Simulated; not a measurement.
# O3NdCr, r2SCAN: a self-consistent calculation at fixed positions

Program: an electronic-structure code (development build), plane waves with its own PAW datasets. The cell matches entry 4124864 of the Crystallography Open Database, at 1.028 times its volume per atom.

## Input

Lengths are in Å, energies in eV and positions fractional. Keys for the starting density, mixing and convergence are left out.

```yaml
crystal:
  lattice:
    - [3.925402, 0.0, 0.0]
    - [0.0, 3.925402, 0.0]
    - [0.0, 0.0, 3.925402]
  atoms:
    - { symbol: O, position: [0.5, 0.5, 0.0] }
    - { symbol: O, position: [0.0, 0.5, 0.5] }
    - { symbol: O, position: [0.5, 0.0, 0.5] }
    - { symbol: Nd, position: [0.0, 0.0, 0.0] }
    - { symbol: Cr, position: [0.5, 0.5, 0.5] }
kpoints:
  mp_grid: { grid: [5, 5, 5], shift: [0.5, 0.5, 0.5] }
magnetization:
  spin_polarized: false
scf:
  occupations: { method: fermi_dirac, width: 0.0106 }
  lower_state_search: "off"
hamiltonian:
  pseudopotentials: { kind: paw }
  xc: r2scan
basis:
  ecutwfc: 500
```

## Result

- Free energy: -12435.7079 eV per cell, -2487.1416 eV per atom (its zero depends on the PAW datasets)
- Energy extrapolated to zero smearing: -12435.7035 eV per cell
- Valence electrons: 46
- k-points at the start of the run: 10
- Spin: not polarised

Electrons near each atom are the smooth valence density's integral over a sphere (radii in Å: O 0.95, Nd 1.40, Cr 1.40). The spheres may overlap, only waves up to 11 Å⁻¹ are summed, and the values aren't ionic charges.

| Atom | Electrons |
|---|---|
| O 1 | 5.72 |
| O 2 | 5.72 |
| O 3 | 5.72 |
| Nd 4 | 11.34 |
| Cr 5 | 14.30 |

Long-wave Fourier components of the smooth valence density, as the integral over the cell of the density times exp(-iG·r), in electrons:

| h k l | d, Å | Re | Im |
|---|---|---|---|
| 0 0 1 | 3.925 | -7.28 | 0.00 |
| 0 1 0 | 3.925 | -7.28 | 0.00 |
| 1 0 0 | 3.925 | -7.28 | 0.00 |
| 0 1 1 | 2.776 | 10.4 | 0.00 |
| 0 1 -1 | 2.776 | 10.4 | 0.00 |
| 1 0 1 | 2.776 | 10.4 | 0.00 |
| 1 0 -1 | 2.776 | 10.4 | 0.00 |
| 1 1 0 | 2.776 | 10.4 | 0.00 |
| 1 -1 0 | 2.776 | 10.4 | 0.00 |
| 1 1 1 | 2.266 | 7.45 | 0.00 |
| 1 1 -1 | 2.266 | 7.45 | 0.00 |
| 1 -1 1 | 2.266 | 7.45 | 0.00 |
| 1 -1 -1 | 2.266 | 7.45 | 0.00 |
| 0 0 2 | 1.963 | 18.2 | 0.00 |

A later search on this cell and these settings reached a state 38 meV per atom lower, so the state above isn't the ground state. Spin polarisation was switched off, and a magnetic state may lie much lower.
